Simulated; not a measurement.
# CrO3K, r2SCAN +U with spin-orbit coupling: a self-consistent calculation at fixed positions

Program: an electronic-structure code (development build), plane waves with its own PAW datasets. The cell is a known structure type with other elements put in, at an estimated volume, with no exact symmetry. It was generated, and needn't be a real material.

## Input

Lengths are in Å, energies in eV and positions fractional. Keys for the starting density, mixing and convergence are left out.

```yaml
crystal:
  lattice:
    - [3.71671879, 0.0, 0.0]
    - [0.0, 3.71671879, 0.0]
    - [0.0, 0.0, 3.71671879]
  atoms:
    - { symbol: Cr, position: [0.986744472, 0.995079078, 0.014972425] }
    - { symbol: O, position: [0.492411068, 0.989302213, 0.022184263] }
    - { symbol: O, position: [0.999844102, 0.508523179, 0.993985424] }
    - { symbol: O, position: [0.982765621, 0.031395624, 0.491442756] }
    - { symbol: K, position: [0.519263348, 0.504912534, 0.509619995] }
kpoints:
  mp_grid: { grid: [5, 5, 5], shift: [0.0, 0.0, 0.0] }
magnetization:
  noncollinear: true
  spin_orbit: true
scf:
  occupations: { method: fermi_dirac, width: 0.0971 }
hamiltonian:
  pseudopotentials: { kind: paw_fr }
  xc: r2scan
  hubbard:
    projectors: all-electron-ortho-atomic
    sites: [{ species: Cr, l: d, u: 6.59, j: 0.89 }]
basis:
  ecutwfc: 500
```

## Result

- Free energy: -6623.4924 eV per cell, -1324.6985 eV per atom (its zero depends on the PAW datasets)
- Energy extrapolated to zero smearing: -6623.4673 eV per cell
- Valence electrons: 41
- k-points at the start of the run: 63
- Spin: spinor wavefunctions, with every site's spin moment under 0.01 μB

Electrons near each atom are the smooth valence density's integral over a sphere (radii in Å: Cr 1.40, O 0.95, K 1.40). The spheres may overlap, only waves up to 11 Å⁻¹ are summed, and the values aren't ionic charges.

| Atom | Electrons |
|---|---|
| Cr 1 | 15.18 |
| O 2 | 5.74 |
| O 3 | 5.75 |
| O 4 | 5.75 |
| K 5 | 8.07 |

Eigenvalues of the Hubbard occupation matrices (spin and orbital together):

- Cr 1 3d: 0.32 0.32 0.35 0.35 0.37 0.37 0.40 0.40 0.74 0.74

Long-wave Fourier components of the smooth valence density, as its integral over the cell times exp(-iG·r), in electrons:

| h k l | d, Å | Re | Im |
|---|---|---|---|
| 0 0 1 | 3.717 | 9.17 | -1.40 |
| 0 1 0 | 3.717 | 9.14 | 0.14 |
| 1 0 0 | 3.717 | 9.20 | 1.89 |
| 0 1 1 | 2.628 | 8.65 | -0.58 |
| 0 1 -1 | 2.628 | 8.62 | 3.42 |
| 1 0 1 | 2.628 | 8.62 | -1.03 |
| 1 0 -1 | 2.628 | 8.57 | 0.10 |
| 1 1 0 | 2.628 | 8.54 | -0.31 |
| 1 -1 0 | 2.628 | 8.42 | 1.11 |
| 1 1 1 | 2.146 | -6.26 | 1.09 |
| 1 1 -1 | 2.146 | -6.33 | 1.73 |
| 1 -1 1 | 2.146 | -6.05 | -0.78 |
| 1 -1 -1 | 2.146 | -6.27 | -0.15 |
| 0 0 2 | 1.858 | 16.4 | -1.66 |

A later search on this cell and these settings reached a state 335 meV per atom lower, so the state above isn't the ground state.
